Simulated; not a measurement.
# WMo, PBE: a self-consistent calculation at fixed positions

Program: an electronic-structure code (development build), plane waves with its own PAW datasets. The system is an isolated atom, molecule or cluster in a periodic box.

## Input

Lengths are in Å, energies in eV and positions fractional. Keys for the starting density, mixing and convergence are left out.

```yaml
crystal:
  lattice:
    - [15.198061, 0.0, 0.0]
    - [0.0, 10.910018, 0.0]
    - [0.0, 0.0, 10.53285]
  atoms:
    - { symbol: W, position: [0.339978084, 0.458497395, 0.52396553], spin: 4.0 }
    - { symbol: Mo, position: [0.660021916, 0.541502605, 0.47603447], spin: 6.0 }
kpoints:
  mp_grid: { grid: [1, 1, 1], shift: [0.0, 0.0, 0.0] }
magnetization:
  spin_polarized: true
scf:
  occupations: { method: fermi_dirac }
hamiltonian:
  pseudopotentials: { kind: paw }
  xc: pbe
basis:
  ecutwfc: 420
```

## Result

- Free energy: -15326.2165 eV per cell, -7663.1082 eV per atom (its zero depends on the PAW datasets)
- Energy extrapolated to zero smearing: -15326.2107 eV per cell
- Valence electrons: 28
- k-points at the start of the run: 1
- Spin: collinear
- Total spin moment of the cell: about 0.0 μB

Electrons near each atom are the smooth valence density's integral over a sphere (radii in Å: W 1.40, Mo 1.40). The spheres may overlap, only waves up to 11 Å⁻¹ are summed, and the values aren't ionic charges. The spin moments are the program's own, from other spheres that don't overlap.

| Atom | Electrons | Spin moment, μB |
|---|---|---|
| W 1 | 12.04 | -5.56 |
| Mo 2 | 12.22 | 5.57 |

Long-wave Fourier components of the smooth valence density, as its integral over the cell times exp(-iG·r), in electrons:

| h k l | d, Å | Re | Im |
|---|---|---|---|
| 1 0 0 | 15.198 | -14.6 | 0.00 |
| 0 1 0 | 10.910 | -25.6 | 0.01 |
| 0 0 1 | 10.533 | -26.1 | 0.00 |
| 1 1 0 | 8.863 | 7.74 | -0.04 |
| 1 -1 0 | 8.863 | 18.9 | -0.03 |
| 1 0 1 | 8.657 | 16.8 | -0.04 |
| 1 0 -1 | 8.657 | 10.4 | -0.04 |
| 2 0 0 | 7.599 | -10.6 | -0.06 |
| 0 1 1 | 7.578 | 24.8 | -0.01 |
| 0 1 -1 | 7.578 | 22.9 | -0.03 |
| 1 1 1 | 6.782 | -10.7 | 0.08 |
| 1 1 -1 | 6.782 | -3.76 | 0.09 |
| 1 -1 1 | 6.782 | -20.2 | 0.05 |
| 1 -1 -1 | 6.782 | -15.2 | 0.07 |

This state isn't known to be the ground state.
